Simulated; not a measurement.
# F3KTa, r2SCAN: a self-consistent calculation at fixed positions

Program: an electronic-structure code (development build), plane waves with its own PAW datasets. The cell is a known structure type with other elements put in, then strained and with its atoms displaced. It was generated, and needn't be a real material.

## Input

Lengths are in Å, energies in eV and positions fractional. Keys for the starting density, mixing and convergence are left out.

```yaml
crystal:
  lattice:
    - [4.234488, -0.014018, 0.009406]
    - [-0.014018, 4.248321, -0.010083]
    - [0.009406, -0.010083, 4.237431]
  atoms:
    - { symbol: F, position: [0.517353, 0.003192, 0.993648] }
    - { symbol: F, position: [0.014613, 0.504097, 0.998051] }
    - { symbol: F, position: [0.012993, 0.003131, 0.49387] }
    - { symbol: K, position: [0.487218, 0.505759, 0.51325] }
    - { symbol: Ta, position: [0.004625, 0.993369, 0.982763] }
kpoints:
  mp_grid: { grid: [4, 4, 4], shift: [0.0, 0.0, 0.0] }
magnetization:
  spin_polarized: false
scf:
  occupations: { method: fermi_dirac }
  lower_state_search: "off"
hamiltonian:
  pseudopotentials: { kind: paw }
  xc: r2scan
basis:
  ecutwfc: 500
```

## Result

- Free energy: -13917.2841 eV per cell, -2783.4568 eV per atom (its zero depends on the PAW datasets)
- Energy extrapolated to zero smearing: -13917.1990 eV per cell
- Valence electrons: 43
- k-points at the start of the run: 36
- Spin: not polarised

Electrons near each atom are the smooth valence density's integral over a sphere (radii in Å: F 0.96, K 1.40, Ta 1.40). The spheres may overlap, only waves up to 11 Å⁻¹ are summed, and the values aren't ionic charges.

| Atom | Electrons |
|---|---|
| F 1 | 6.77 |
| F 2 | 6.77 |
| F 3 | 6.77 |
| K 4 | 7.84 |
| Ta 5 | 11.45 |

Long-wave Fourier components of the smooth valence density, as its integral over the cell times exp(-iG·r), in electrons:

| h k l | d, Å | Re | Im |
|---|---|---|---|
| 0 1 0 | 4.248 | 8.76 | 0.52 |
| 0 0 1 | 4.237 | 8.73 | 1.59 |
| 1 0 0 | 4.234 | 8.77 | -1.19 |
| 1 -1 0 | 3.009 | 6.21 | 0.62 |
| 0 1 -1 | 3.007 | 6.22 | -0.01 |
| 1 0 1 | 3.002 | 6.19 | 0.70 |
| 0 1 1 | 2.993 | 6.05 | 0.48 |
| 1 1 0 | 2.989 | 6.20 | 1.11 |
| 1 0 -1 | 2.989 | 6.10 | 0.81 |
| 1 -1 1 | 2.461 | -13.4 | 0.68 |
| 1 -1 -1 | 2.446 | -13.3 | -0.24 |
| 1 1 -1 | 2.443 | -13.2 | 1.10 |
| 1 1 1 | 2.442 | -13.3 | 2.02 |
| 0 2 0 | 2.124 | 19.9 | -0.46 |

This state isn't known to be the ground state.
